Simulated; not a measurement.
# Cs2YCl6Na, PBE: a self-consistent calculation at fixed positions

Program: an electronic-structure code (development build), plane waves with its own PAW datasets. The cell is disordered. It was generated, and needn't be a real material.

## Input

Lengths are in Å, energies in eV and positions fractional. Keys for the starting density, mixing and convergence are left out.

```yaml
crystal:
  lattice:
    - [6.809503, 1.140461, -0.819678]
    - [0.069646, 6.441794, -0.753607]
    - [0.040385, -1.410445, 7.482889]
  atoms:
    - { symbol: Cs, position: [0.545637, 0.109663, 0.454875] }
    - { symbol: Cs, position: [0.312538, 0.720033, 0.835765] }
    - { symbol: "Y", position: [0.156218, 0.449603, 0.18378] }
    - { symbol: Cl, position: [0.0089, 0.928543, 0.203971] }
    - { symbol: Cl, position: [0.961844, 0.780623, 0.507241] }
    - { symbol: Cl, position: [0.772976, 0.651598, 0.712291] }
    - { symbol: Cl, position: [0.917982, 0.122746, 0.917261] }
    - { symbol: Cl, position: [0.548188, 0.589066, 0.20447] }
    - { symbol: Cl, position: [0.817333, 0.444057, 0.385076] }
    - { symbol: Na, position: [0.058928, 0.219546, 0.622959] }
kpoints:
  mp_grid: { grid: [3, 3, 3], shift: [0.5, 0.5, 0.0] }
magnetization:
  spin_polarized: false
scf:
  occupations: { method: fermi_dirac }
  lower_state_search: "off"
hamiltonian:
  pseudopotentials: { kind: paw }
  xc: pbe
basis:
  ecutwfc: 420
```

## Result

- Free energy: -23161.7898 eV per cell, -2316.1790 eV per atom (its zero depends on the PAW datasets)
- Energy extrapolated to zero smearing: -23161.7002 eV per cell
- Valence electrons: 80
- k-points at the start of the run: 14
- Spin: not polarised

Electrons near each atom are the smooth valence density's integral over a sphere (radii in Å: Cs 1.40, Y 1.40, Cl 1.28, Na 1.40). The spheres may overlap, only waves up to 11 Å⁻¹ are summed, and the values aren't ionic charges.

| Atom | Electrons |
|---|---|
| Cs 1 | 6.68 |
| Cs 2 | 6.70 |
| Y 3 | 8.58 |
| Cl 4 | 6.16 |
| Cl 5 | 6.27 |
| Cl 6 | 6.22 |
| Cl 7 | 6.16 |
| Cl 8 | 6.22 |
| Cl 9 | 6.31 |
| Na 10 | 8.22 |

Long-wave Fourier components of the smooth valence density, as its integral over the cell times exp(-iG·r), in electrons:

| h k l | d, Å | Re | Im |
|---|---|---|---|
| 0 0 1 | 7.239 | -8.79 | -5.12 |
| 1 0 0 | 6.802 | 18.7 | 3.29 |
| 0 1 0 | 6.118 | -6.11 | 2.36 |
| 0 1 -1 | 5.489 | 0.12 | -3.64 |
| 1 0 -1 | 5.198 | -0.98 | -11.1 |
| 1 1 0 | 4.941 | 3.90 | -5.48 |
| 1 1 -1 | 4.782 | 3.86 | -0.23 |
| 1 0 1 | 4.746 | -3.67 | -5.65 |
| 1 -1 0 | 4.237 | 6.15 | 5.96 |
| 0 1 1 | 4.137 | -2.32 | 10.5 |
| 1 -1 1 | 3.896 | -1.21 | 12.6 |
| 0 0 2 | 3.619 | -6.68 | -4.74 |
| 1 1 1 | 3.619 | 18.3 | 0.17 |
| 0 1 -2 | 3.585 | 12.9 | -10.8 |

This state isn't known to be the ground state.
